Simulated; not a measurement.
# Sc2Si2Au2, r2SCANh: a self-consistent calculation at fixed positions

Program: an electronic-structure code (development build), plane waves with its own PAW datasets. The cell is a known structure type with other elements put in, at an estimated volume. It was generated, and needn't be a real material.

## Input

Lengths are in Å, energies in eV and positions fractional. Keys for the starting density, mixing and convergence are left out.

```yaml
crystal:
  lattice:
    - [2.14948, 3.723008, 0.0]
    - [-2.14948, 3.723008, 0.0]
    - [0.0, 0.0, 6.831118]
  atoms:
    - { symbol: Sc, position: [0.0, 0.0, 0.0012] }
    - { symbol: Sc, position: [0.0, 0.0, 0.5012] }
    - { symbol: Si, position: [0.3333, 0.3334, 0.298] }
    - { symbol: Si, position: [0.6666, 0.6667, 0.798] }
    - { symbol: Au, position: [0.3333, 0.3334, 0.7] }
    - { symbol: Au, position: [0.6666, 0.6667, 0.2] }
kpoints:
  mp_grid: { grid: [3, 3, 2], shift: [0, 0, 0] }
magnetization:
  spin_polarized: false
scf:
  occupations: { method: fermi_dirac }
hamiltonian:
  pseudopotentials: { kind: paw }
  xc: r2scanh
basis:
  ecutwfc: 500
```

## Result

The hybrid ran on the mesh above. Its free energy and density were then corrected to a 5×5×3 mesh, by adding the change that an r2SCAN run showed between the two meshes.

- Free energy: -31888.0460 eV per cell, -5314.6743 eV per atom (its zero depends on the PAW datasets)
- Valence electrons: 68
- k-points at the start of the run: 8
- Spin: not polarised

Electrons near each atom are the smooth valence density's integral over a sphere (radii in Å: Sc 1.40, Si 1.40, Au 1.40). The spheres may overlap, only waves up to 11 Å⁻¹ are summed, and the values aren't ionic charges.

| Atom | Electrons |
|---|---|
| Sc 1 | 9.47 |
| Sc 2 | 9.47 |
| Si 3 | 3.44 |
| Si 4 | 3.44 |
| Au 5 | 18.12 |
| Au 6 | 18.12 |

Long-wave Fourier components of the smooth valence density, as the integral over the cell of the density times exp(-iG·r), in electrons:

| h k l | d, Å | Re | Im |
|---|---|---|---|
| 0 1 0 | 3.723 | -0.80 | 0.01 |
| 1 0 0 | 3.723 | -0.80 | -0.01 |
| 1 1 0 | 3.723 | -0.79 | 0.00 |
| 0 0 2 | 3.416 | -9.56 | -13.8 |
| 0 1 1 | 3.269 | 18.5 | 7.46 |
| 0 1 -1 | 3.269 | -18.5 | 7.47 |
| 1 0 1 | 3.269 | 18.5 | 7.47 |
| 1 0 -1 | 3.269 | -18.5 | 7.46 |
| 1 1 1 | 3.269 | -18.5 | -7.47 |
| 1 1 -1 | 3.269 | 18.5 | -7.47 |
| 0 1 2 | 2.517 | 18.9 | 5.22 |
| 0 1 -2 | 2.517 | 18.9 | -5.22 |
| 1 0 2 | 2.517 | 18.9 | 5.22 |
| 1 0 -2 | 2.517 | 18.9 | -5.22 |

This state isn't known to be the ground state.
